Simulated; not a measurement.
# Cu2Si2Lu2, a composed functional: a self-consistent calculation at fixed positions

Program: an electronic-structure code (development build), plane waves with its own PAW datasets. The cell is a crystal's, with a point defect. It was generated, and needn't be a real material.

## Input

Lengths are in Å, energies in eV and positions fractional. Keys for the starting density, mixing and convergence are left out.

```yaml
crystal:
  lattice:
    - [2.141311, 3.511149, -0.13629]
    - [-2.011702, 3.43632, -0.090962]
    - [-0.077267, -0.22365, 6.994163]
  atoms:
    - { symbol: Cu, position: [0.315858, 0.349834, 0.75029] }
    - { symbol: Si, position: [0.64272, 0.695263, 0.215093] }
    - { symbol: Si, position: [0.303138, 0.389501, 0.247722] }
    - { symbol: Cu, position: [0.616637, 0.630408, 0.759241] }
    - { symbol: Lu, position: [0.018029, 0.953022, 0.026338] }
    - { symbol: Lu, position: [0.991053, 0.97298, 0.502592] }
kpoints:
  mp_grid: { grid: [5, 5, 3], shift: [0.0, 0.5, 0.5] }
magnetization:
  spin_polarized: false
scf:
  occupations: { method: fermi_dirac, width: 0.0566 }
  lower_state_search: "off"
hamiltonian:
  pseudopotentials: { kind: paw }
  xc: { exchange: r2scan, correlation: pbesol }
basis:
  ecutwfc: 500
```

## Result

- Free energy: -44065.7412 eV per cell, -7344.2902 eV per atom (its zero depends on the PAW datasets)
- Energy extrapolated to zero smearing: -44065.7327 eV per cell
- Valence electrons: 96
- k-points at the start of the run: 38
- Spin: not polarised

Electrons near each atom are the smooth valence density's integral over a sphere (radii in Å: Cu 1.40, Si 1.40, Lu 1.40). The spheres may overlap, only waves up to 11 Å⁻¹ are summed, and the values aren't ionic charges.

| Atom | Electrons |
|---|---|
| Cu 1 | 19.00 |
| Si 2 | 3.86 |
| Si 3 | 3.85 |
| Cu 4 | 18.99 |
| Lu 5 | 23.20 |
| Lu 6 | 22.92 |

Long-wave Fourier components of the smooth valence density, as the integral over the cell of the density times exp(-iG·r), in electrons:

| h k l | d, Å | Re | Im |
|---|---|---|---|
| 0 0 1 | 6.982 | 1.53 | 26.2 |
| 1 0 0 | 3.618 | 18.2 | -5.32 |
| 0 1 0 | 3.506 | 14.7 | 7.95 |
| 0 0 2 | 3.491 | 2.20 | -5.60 |
| 1 1 0 | 3.467 | 27.5 | 5.59 |
| 1 0 -1 | 3.282 | -4.29 | 16.5 |
| 1 1 -1 | 3.187 | -2.87 | 6.84 |
| 0 1 -1 | 3.153 | -3.80 | 23.1 |
| 1 0 1 | 3.148 | 2.00 | -20.8 |
| 0 1 1 | 3.114 | 1.00 | -17.0 |
| 1 1 1 | 3.029 | 2.42 | -10.5 |
| 1 0 -2 | 2.579 | 47.5 | 9.30 |
| 1 1 -2 | 2.543 | 34.0 | 13.0 |
| 0 1 -2 | 2.493 | 45.3 | 13.9 |

This state isn't known to be the ground state.
